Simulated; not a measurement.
# Br6C2H2Rh, a composed functional: a self-consistent calculation at fixed positions

Program: an electronic-structure code (development build), plane waves with its own PAW datasets. The cell is a crystal's, with a point defect. It was generated, and needn't be a real material.

## Input

Lengths are in Å, energies in eV and positions fractional. Keys for the starting density, mixing and convergence are left out.

```yaml
crystal:
  lattice:
    - [6.740233, -0.057819, -0.016058]
    - [-3.420189, 5.58903, 0.048142]
    - [-0.018193, 0.052477, 7.280423]
  atoms:
    - { symbol: Br, position: [0.689983, 0.634521, 0.006189] }
    - { symbol: Br, position: [0.082966, 0.706639, 0.502119] }
    - { symbol: Br, position: [0.36429, 0.041731, 0.990278] }
    - { symbol: Br, position: [0.333159, 0.389011, 0.509821] }
    - { symbol: Br, position: [0.931384, 0.308937, 0.002562] }
    - { symbol: Br, position: [0.608585, 0.925825, 0.491244] }
    - { symbol: C, position: [0.660796, 0.344331, 0.063488] }
    - { symbol: C, position: [0.34481, 0.670934, 0.594636] }
    - { symbol: H, position: [0.685874, 0.35151, 0.237452] }
    - { symbol: H, position: [0.353048, 0.674767, 0.731326] }
    - { symbol: Rh, position: [0.607169, 0.313267, 0.720318] }
kpoints:
  mp_grid: { grid: [3, 3, 3], shift: [0.5, 0.5, 0.5] }
magnetization:
  spin_polarized: false
scf:
  occupations: { method: methfessel_paxton, width: 0.0394 }
  lower_state_search: "off"
hamiltonian:
  pseudopotentials: { kind: paw }
  xc:
    exchange: { pbe: { weight: 1.0, kappa: 0.899, mu: 0.2648 } }
    correlation: lyp
basis:
  ecutwfc: 420
```

## Result

- Free energy: -23819.2971 eV per cell, -2165.3906 eV per atom (its zero depends on the PAW datasets)
- Energy extrapolated to zero smearing: -23819.2962 eV per cell
- Valence electrons: 69
- k-points at the start of the run: 14
- Spin: not polarised

Electrons near each atom are the smooth valence density's integral over a sphere (radii in Å: Br 1.40, C 1.06, H 0.66, Rh 1.40). The spheres may overlap, only waves up to 11 Å⁻¹ are summed, and the values aren't ionic charges.

| Atom | Electrons |
|---|---|
| Br 1 | 6.28 |
| Br 2 | 6.09 |
| Br 3 | 6.16 |
| Br 4 | 6.23 |
| Br 5 | 6.12 |
| Br 6 | 6.31 |
| C 7 | 3.91 |
| C 8 | 4.25 |
| H 9 | 0.70 |
| H 10 | 1.01 |
| Rh 11 | 16.01 |

Long-wave Fourier components of the smooth valence density, as its integral over the cell times exp(-iG·r), in electrons:

| h k l | d, Å | Re | Im |
|---|---|---|---|
| 0 0 1 | 7.280 | -2.58 | 16.1 |
| 1 -1 0 | 5.809 | -9.97 | -14.3 |
| 1 0 0 | 5.719 | -18.8 | 8.61 |
| 0 1 0 | 5.559 | -11.0 | -11.6 |
| 1 -1 -1 | 4.566 | -9.00 | -3.75 |
| 1 -1 1 | 4.515 | 10.1 | -11.3 |
| 1 0 1 | 4.505 | -0.59 | -1.94 |
| 1 0 -1 | 4.490 | 7.16 | 20.1 |
| 0 1 1 | 4.449 | 10.0 | -13.1 |
| 0 1 -1 | 4.388 | -8.02 | -2.60 |
| 0 0 2 | 3.640 | 12.1 | -9.48 |
| 2 -1 0 | 3.370 | 6.32 | 6.90 |
| 1 -2 0 | 3.272 | 8.25 | 1.24 |
| 1 1 0 | 3.224 | 9.19 | 3.94 |

This state isn't known to be the ground state.
